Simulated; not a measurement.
# Be9O9, PBE +U: a self-consistent calculation at fixed positions

Program: an electronic-structure code (development build), plane waves with its own PAW datasets. The cell is a slab in vacuum. It was generated, and needn't be a real material.

## Input

Lengths are in Å, energies in eV and positions fractional. Keys for the starting density, mixing and convergence are left out.

```yaml
crystal:
  lattice:
    - [8.12390964, 0.0, 0.0]
    - [-4.06195482, 7.03551213, 0.0]
    - [0.0, 0.0, 12.0]
  atoms:
    - { symbol: Be, position: [0.015564119, 0.007782059, 0.5] }
    - { symbol: Be, position: [0.0, 0.333333333, 0.5] }
    - { symbol: Be, position: [0.0, 0.666666667, 0.5] }
    - { symbol: Be, position: [0.333333333, 0.0, 0.5] }
    - { symbol: Be, position: [0.333333333, 0.333333333, 0.5] }
    - { symbol: Be, position: [0.333333333, 0.666666667, 0.5] }
    - { symbol: Be, position: [0.658884607, 0.007782059, 0.5] }
    - { symbol: Be, position: [0.666666667, 0.333333333, 0.5] }
    - { symbol: Be, position: [0.658884607, 0.651102548, 0.5] }
    - { symbol: O, position: [0.111111111, 0.222222222, 0.5] }
    - { symbol: O, position: [0.111111111, 0.555555556, 0.5] }
    - { symbol: O, position: [0.111111111, 0.888888889, 0.5] }
    - { symbol: O, position: [0.444444444, 0.222222222, 0.5] }
    - { symbol: O, position: [0.444444444, 0.555555556, 0.5] }
    - { symbol: O, position: [0.444444444, 0.888888889, 0.5] }
    - { symbol: O, position: [0.777777778, 0.222222222, 0.5] }
    - { symbol: O, position: [0.777777778, 0.555555556, 0.5] }
    - { symbol: O, position: [0.777777778, 0.888888889, 0.5], spin: 1.0 }
kpoints:
  mp_grid: { grid: [3, 3, 1], shift: [0.0, 0.0, 0.0] }
magnetization:
  spin_polarized: true
scf:
  occupations: { method: gaussian, width: 0.0767 }
hamiltonian:
  pseudopotentials: { kind: paw }
  xc: pbe
  hubbard:
    projectors: all-electron-ortho-atomic
    sites: [{ species: O, l: p, u_eff: 7.77 }]
basis:
  ecutwfc: 420
total_charge: 1
```

## Result

- Free energy: -5948.9720 eV per cell, -330.4984 eV per atom (its zero depends on the PAW datasets)
- Energy extrapolated to zero smearing: -5948.9720 eV per cell
- Valence electrons: 71
- k-points at the start of the run: 3
- Spin: collinear
- Total spin moment of the cell: about 1.0 μB

Electrons near each atom are the smooth valence density's integral over a sphere (radii in Å: Be 1.31, O 0.95). The spheres may overlap, only waves up to 11 Å⁻¹ are summed, and the values aren't ionic charges. The spin moments are the program's own, from other spheres that don't overlap.

| Atom | Electrons | Spin moment, μB |
|---|---|---|
| Be 1 | 4.44 | 0.00 |
| Be 2 | 4.38 | 0.00 |
| Be 3 | 4.38 | 0.00 |
| Be 4 | 4.38 | 0.00 |
| Be 5 | 4.38 | 0.00 |
| Be 6 | 4.38 | 0.00 |
| Be 7 | 4.44 | 0.00 |
| Be 8 | 4.38 | 0.00 |
| Be 9 | 4.44 | 0.00 |
| O 10 | 5.99 | 0.00 |
| O 11 | 5.97 | 0.00 |
| O 12 | 5.99 | 0.00 |
| O 13 | 5.97 | 0.00 |
| O 14 | 5.99 | 0.00 |
| O 15 | 5.99 | 0.00 |
| O 16 | 5.99 | 0.00 |
| O 17 | 5.99 | 0.00 |
| O 18 | 5.57 | 0.69 |

Long-wave Fourier components of the smooth valence density, as its integral over the cell times exp(-iG·r), in electrons:

| h k l | d, Å | Re | Im |
|---|---|---|---|
| 0 0 1 | 12.000 | -69.0 | 0.00 |
| 1 0 0 | 7.035 | -0.19 | -0.66 |
| 1 -1 0 | 7.035 | -0.47 | -0.49 |
| 0 1 0 | 7.035 | -0.47 | -0.49 |
| 0 1 1 | 6.069 | 0.43 | 0.45 |
| 0 1 -1 | 6.069 | 0.43 | 0.45 |
| 1 0 1 | 6.069 | 0.18 | 0.60 |
| 1 0 -1 | 6.069 | 0.18 | 0.60 |
| 1 -1 1 | 6.069 | 0.43 | 0.45 |
| 1 -1 -1 | 6.069 | 0.43 | 0.45 |
| 0 0 2 | 6.000 | 63.3 | 0.00 |
| 0 1 2 | 4.565 | -0.33 | -0.35 |
| 0 1 -2 | 4.565 | -0.33 | -0.35 |
| 1 0 2 | 4.565 | -0.14 | -0.46 |

This state isn't known to be the ground state.
